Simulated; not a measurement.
# C7Sc6Rh2, a composed functional: a self-consistent calculation at fixed positions

Program: an electronic-structure code (development build), plane waves with its own PAW datasets. The cell is a crystal's, with a point defect. It was generated, and needn't be a real material.

## Input

Lengths are in Å, energies in eV and positions fractional. Keys for the starting density, mixing and convergence are left out.

```yaml
crystal:
  lattice:
    - [5.793126, -0.02111, -0.18914]
    - [2.919661, -6.046757, 0.0101]
    - [1.786318, 0.086073, -5.3145]
  atoms:
    - { symbol: C, position: [0.451597, 0.262879, 0.074824] }
    - { symbol: C, position: [0.711012, 0.741288, 0.079309] }
    - { symbol: C, position: [0.552343, 0.73714, 0.921103] }
    - { symbol: Sc, position: [0.314313, 0.384549, 0.496167] }
    - { symbol: Sc, position: [0.687016, 0.622906, 0.499331] }
    - { symbol: Sc, position: [0.757669, 0.000295, 0.756229] }
    - { symbol: Sc, position: [0.245168, 0.994806, 0.241703] }
    - { symbol: C, position: [0.048138, 0.744304, 0.420015] }
    - { symbol: C, position: [0.210479, 0.744995, 0.574875] }
    - { symbol: C, position: [0.955407, 0.258344, 0.578734] }
    - { symbol: C, position: [0.791699, 0.257392, 0.417304] }
    - { symbol: Rh, position: [0.265367, 1.9e-05, 0.730707] }
    - { symbol: Rh, position: [0.73325, 0.998278, 0.263517] }
    - { symbol: Sc, position: [0.189354, 0.625396, 0.999606] }
    - { symbol: Sc, position: [0.806965, 0.377644, 0.001536] }
kpoints:
  mp_grid: { grid: [4, 3, 4], shift: [0.0, 0.0, 0.0] }
magnetization:
  spin_polarized: false
scf:
  occupations: { method: tetrahedron }
  lower_state_search: "off"
hamiltonian:
  pseudopotentials: { kind: paw }
  xc: { exchange: { slater: 0.43, b88: 0.57 }, correlation: pbe }
basis:
  ecutwfc: 420
```

## Result

- Free energy: -27056.9868 eV per cell, -1803.7991 eV per atom (its zero depends on the PAW datasets)
- Valence electrons: 128
- k-points at the start of the run: 26
- Spin: not polarised

Electrons near each atom are the smooth valence density's integral over a sphere (radii in Å: C 1.06, Sc 1.40, Rh 1.40). The spheres may overlap, only waves up to 11 Å⁻¹ are summed, and the values aren't ionic charges.

| Atom | Electrons |
|---|---|
| C 1 | 3.60 |
| C 2 | 4.02 |
| C 3 | 4.01 |
| Sc 4 | 9.87 |
| Sc 5 | 9.93 |
| Sc 6 | 9.98 |
| Sc 7 | 9.98 |
| C 8 | 4.02 |
| C 9 | 4.03 |
| C 10 | 3.95 |
| C 11 | 3.96 |
| Rh 12 | 16.46 |
| Rh 13 | 16.54 |
| Sc 14 | 9.82 |
| Sc 15 | 9.86 |

Long-wave Fourier components of the smooth valence density, as its integral over the cell times exp(-iG·r), in electrons:

| h k l | d, Å | Re | Im |
|---|---|---|---|
| 0 1 0 | 6.033 | 20.4 | 4.35 |
| 0 0 1 | 5.251 | -5.02 | -2.12 |
| 1 1 0 | 4.987 | 2.21 | -0.92 |
| 1 0 0 | 4.918 | -1.88 | 3.28 |
| 1 0 1 | 4.386 | 12.8 | 3.83 |
| 1 1 1 | 4.341 | 16.9 | 1.11 |
| 0 1 -1 | 4.032 | -0.62 | 1.95 |
| 0 1 1 | 3.894 | -2.80 | 2.61 |
| 1 2 0 | 3.261 | -2.80 | -2.77 |
| 1 -1 0 | 3.204 | -3.89 | 0.22 |
| 1 1 -1 | 3.164 | -10.4 | -1.45 |
| 1 0 -1 | 3.112 | -10.1 | 2.15 |
| 1 -1 1 | 3.074 | -8.84 | -0.78 |
| 1 2 1 | 3.028 | -6.56 | -1.60 |

This state isn't known to be the ground state.
